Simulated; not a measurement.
# PdLuO4Bi2, PBE: a self-consistent calculation at fixed positions

Program: an electronic-structure code (development build), plane waves with its own PAW datasets. The cell is a known structure type with other elements put in, then strained and with its atoms displaced. It was generated, and needn't be a real material.

## Input

Lengths are in Å, energies in eV and positions fractional. Keys for the starting density, mixing and convergence are left out.

```yaml
crystal:
  lattice:
    - [3.808399, -0.010528, 0.002433]
    - [-0.010528, 3.69352, -1.5e-05]
    - [0.005636, -3.5e-05, 8.600479]
  atoms:
    - { symbol: Pd, position: [0.993021, 0.993202, 0.50764] }
    - { symbol: Lu, position: [0.01181, 0.99619, 0.992052] }
    - { symbol: O, position: [0.501594, 0.9883, 0.835331] }
    - { symbol: O, position: [0.022138, 0.497313, 0.851289] }
    - { symbol: O, position: [0.490895, 0.977269, 0.15269] }
    - { symbol: O, position: [0.983078, 0.501226, 0.159807] }
    - { symbol: Bi, position: [0.495021, 0.487381, 0.732123] }
    - { symbol: Bi, position: [0.512753, 0.488552, 0.27947] }
kpoints:
  mp_grid: { grid: [5, 5, 2], shift: [0.5, 0.5, 0.0] }
magnetization:
  spin_polarized: true
scf:
  occupations: { method: fermi_dirac }
hamiltonian:
  pseudopotentials: { kind: paw }
  xc: pbe
basis:
  ecutwfc: 420
```

## Result

- Free energy: -48769.1448 eV per cell, -6096.1431 eV per atom (its zero depends on the PAW datasets)
- Energy extrapolated to zero smearing: -48769.1055 eV per cell
- Valence electrons: 97
- k-points at the start of the run: 26
- Spin: collinear, with every site's spin moment under 0.01 μB

Electrons near each atom are the smooth valence density's integral over a sphere (radii in Å: Pd 1.40, Lu 1.40, O 0.95, Bi 1.40). The spheres may overlap, only waves up to 11 Å⁻¹ are summed, and the values aren't ionic charges.

| Atom | Electrons |
|---|---|
| Pd 1 | 17.08 |
| Lu 2 | 23.11 |
| O 3 | 5.85 |
| O 4 | 5.82 |
| O 5 | 5.76 |
| O 6 | 5.76 |
| Bi 7 | 13.11 |
| Bi 8 | 12.96 |

Long-wave Fourier components of the smooth valence density, as its integral over the cell times exp(-iG·r), in electrons:

| h k l | d, Å | Re | Im |
|---|---|---|---|
| 0 0 1 | 8.601 | 15.3 | 2.12 |
| 0 0 2 | 4.300 | 6.47 | 1.97 |
| 1 0 0 | 3.808 | 13.7 | -0.77 |
| 0 1 0 | 3.693 | 13.6 | 0.64 |
| 1 0 1 | 3.484 | 10.3 | -1.31 |
| 1 0 -1 | 3.481 | 6.89 | -3.31 |
| 0 1 -1 | 3.394 | 7.73 | -1.19 |
| 0 1 1 | 3.394 | 8.48 | 2.51 |
| 0 0 3 | 2.867 | -5.19 | 3.33 |
| 1 0 2 | 2.853 | 43.0 | -1.00 |
| 1 0 -2 | 2.849 | 41.7 | -1.04 |
| 0 1 -2 | 2.802 | 40.4 | 2.44 |
| 0 1 2 | 2.802 | 41.4 | 0.70 |
| 1 -1 0 | 2.659 | 23.5 | -2.05 |

This state isn't known to be the ground state.
